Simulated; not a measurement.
# Au2Li4Sb2, PBEsol: a self-consistent calculation at fixed positions

Program: an electronic-structure code (development build), plane waves with its own PAW datasets. The cell is strained, with displaced atoms. It was generated, and needn't be a real material.

## Input

Lengths are in Å, energies in eV and positions fractional. Keys for the starting density, mixing and convergence are left out.

```yaml
crystal:
  lattice:
    - [-6.564803, 3.313655, 3.224977]
    - [3.342583, 0.015755, 3.329587]
    - [3.34432, 3.423475, 0.014018]
  atoms:
    - { symbol: Au, position: [0.388972, 0.128927, 0.172986] }
    - { symbol: Au, position: [0.877094, 0.630441, 0.619533] }
    - { symbol: Li, position: [0.241553, 0.730048, 0.756238] }
    - { symbol: Li, position: [0.729922, 0.229153, 0.247852] }
    - { symbol: Sb, position: [0.984218, 0.003606, 0.027315] }
    - { symbol: Sb, position: [0.491257, 0.529041, 0.457022] }
    - { symbol: Li, position: [0.12454, 0.344399, 0.402804] }
    - { symbol: Li, position: [0.59406, 0.865607, 0.903001] }
kpoints:
  mp_grid: { grid: [3, 5, 5], shift: [0.0, 0.5, 0.5] }
magnetization:
  spin_polarized: false
scf:
  occupations: { method: fermi_dirac }
  lower_state_search: "off"
hamiltonian:
  pseudopotentials: { kind: paw }
  xc: pbesol
basis:
  ecutwfc: 420
```

## Result

- Free energy: -39646.2680 eV per cell, -4955.7835 eV per atom (its zero depends on the PAW datasets)
- Energy extrapolated to zero smearing: -39646.2578 eV per cell
- Valence electrons: 80
- k-points at the start of the run: 38
- Spin: not polarised

Electrons near each atom are the smooth valence density's integral over a sphere (radii in Å: Au 1.40, Li 1.40, Sb 1.40). The spheres may overlap, only waves up to 11 Å⁻¹ are summed, and the values aren't ionic charges.

| Atom | Electrons |
|---|---|
| Au 1 | 17.89 |
| Au 2 | 17.85 |
| Li 3 | 2.61 |
| Li 4 | 2.66 |
| Sb 5 | 13.14 |
| Sb 6 | 13.22 |
| Li 7 | 2.63 |
| Li 8 | 2.72 |

Long-wave Fourier components of the smooth valence density, as the integral over the cell of the density times exp(-iG·r), in electrons:

| h k l | d, Å | Re | Im |
|---|---|---|---|
| 1 0 0 | 7.582 | -1.42 | 1.17 |
| 0 0 1 | 4.096 | -3.49 | -7.77 |
| 1 -1 -1 | 4.039 | 1.25 | 6.77 |
| 0 1 0 | 4.014 | 0.51 | 1.64 |
| 0 1 1 | 3.885 | 12.6 | -25.0 |
| 1 0 -1 | 3.862 | 17.6 | -23.7 |
| 1 -1 0 | 3.861 | 16.3 | -20.0 |
| 2 0 0 | 3.791 | 20.3 | 26.1 |
| 1 0 1 | 3.392 | -5.84 | 7.70 |
| 2 -1 -1 | 3.312 | -6.53 | 1.67 |
| 1 1 0 | 3.299 | -6.18 | 1.54 |
| 1 1 1 | 3.072 | 4.33 | 0.41 |
| 2 -1 0 | 3.059 | 2.57 | -0.02 |
| 2 0 -1 | 3.025 | -1.12 | 2.75 |

This state isn't known to be the ground state.
